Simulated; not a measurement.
# Mg2Mn4O8, PBE: a self-consistent calculation at fixed positions

Program: an electronic-structure code (development build), plane waves with its own PAW datasets. The cell matches entry 1528844 of the Crystallography Open Database, at 0.980 times its volume per atom.

## Input

Lengths are in Å, energies in eV and positions fractional. Keys for the starting density, mixing and convergence are left out.

```yaml
crystal:
  lattice:
    - [0.0, 5.689271, 0.0]
    - [5.689271, 0.0, 0.0]
    - [2.844636, 2.844636, -4.611419]
  atoms:
    - { symbol: Mg, position: [0.0, 0.0, 0.0] }
    - { symbol: Mg, position: [0.75, 0.25, 0.5] }
    - { symbol: Mn, position: [0.875, 0.625, 0.75] }
    - { symbol: Mn, position: [0.375, 0.625, 0.25] }
    - { symbol: Mn, position: [0.375, 0.625, 0.75] }
    - { symbol: Mn, position: [0.375, 0.125, 0.25] }
    - { symbol: O, position: [0.624, 0.377, 0.246] }
    - { symbol: O, position: [0.127, 0.38, 0.746] }
    - { symbol: O, position: [0.13, 0.377, 0.246] }
    - { symbol: O, position: [0.127, 0.874, 0.746] }
    - { symbol: O, position: [0.126, 0.873, 0.254] }
    - { symbol: O, position: [0.623, 0.376, 0.754] }
    - { symbol: O, position: [0.62, 0.873, 0.254] }
    - { symbol: O, position: [0.623, 0.87, 0.754] }
kpoints:
  mp_grid: { grid: [4, 4, 4], shift: [0.0, 0.0, 0.5] }
magnetization:
  spin_polarized: false
scf:
  occupations: { method: fermi_dirac }
  lower_state_search: "off"
hamiltonian:
  pseudopotentials: { kind: paw }
  xc: pbe
basis:
  ecutwfc: 420
```

## Result

- Free energy: -23983.0717 eV per cell, -1713.0766 eV per atom (its zero depends on the PAW datasets)
- Energy extrapolated to zero smearing: -23982.7041 eV per cell
- Valence electrons: 128
- k-points at the start of the run: 11
- Spin: not polarised

Electrons near each atom are the smooth valence density's integral over a sphere (radii in Å: Mg 1.40, Mn 1.40, O 0.95). The spheres may overlap, only waves up to 11 Å⁻¹ are summed, and the values aren't ionic charges.

| Atom | Electrons |
|---|---|
| Mg 1 | 10.57 |
| Mg 2 | 10.57 |
| Mn 3 | 14.80 |
| Mn 4 | 14.80 |
| Mn 5 | 14.80 |
| Mn 6 | 14.80 |
| O 7 | 5.68 |
| O 8 | 5.68 |
| O 9 | 5.68 |
| O 10 | 5.68 |
| O 11 | 5.68 |
| O 12 | 5.68 |
| O 13 | 5.68 |
| O 14 | 5.68 |

Long-wave Fourier components of the smooth valence density, as its integral over the cell times exp(-iG·r), in electrons:

| h k l | d, Å | Re | Im |
|---|---|---|---|
| 0 1 0 | 4.842 | -9.95 | 9.95 |
| 1 0 0 | 4.842 | -9.95 | -9.95 |
| 0 1 1 | 4.842 | -9.95 | -9.95 |
| 1 0 1 | 4.842 | -9.95 | 9.95 |
| 1 1 0 | 3.031 | 14.2 | 0.00 |
| 1 -1 -1 | 3.031 | 14.2 | 0.00 |
| 1 1 2 | 3.031 | 14.2 | 0.00 |
| 1 -1 1 | 3.031 | 14.2 | 0.00 |
| 0 2 1 | 2.845 | 13.9 | 0.00 |
| 2 0 1 | 2.845 | 13.9 | 0.00 |
| 0 1 -1 | 2.705 | 20.2 | 20.2 |
| 1 0 -1 | 2.705 | 20.2 | -20.2 |
| 0 1 2 | 2.705 | 20.2 | -20.2 |
| 1 0 2 | 2.705 | 20.2 | 20.2 |

This state isn't known to be the ground state.
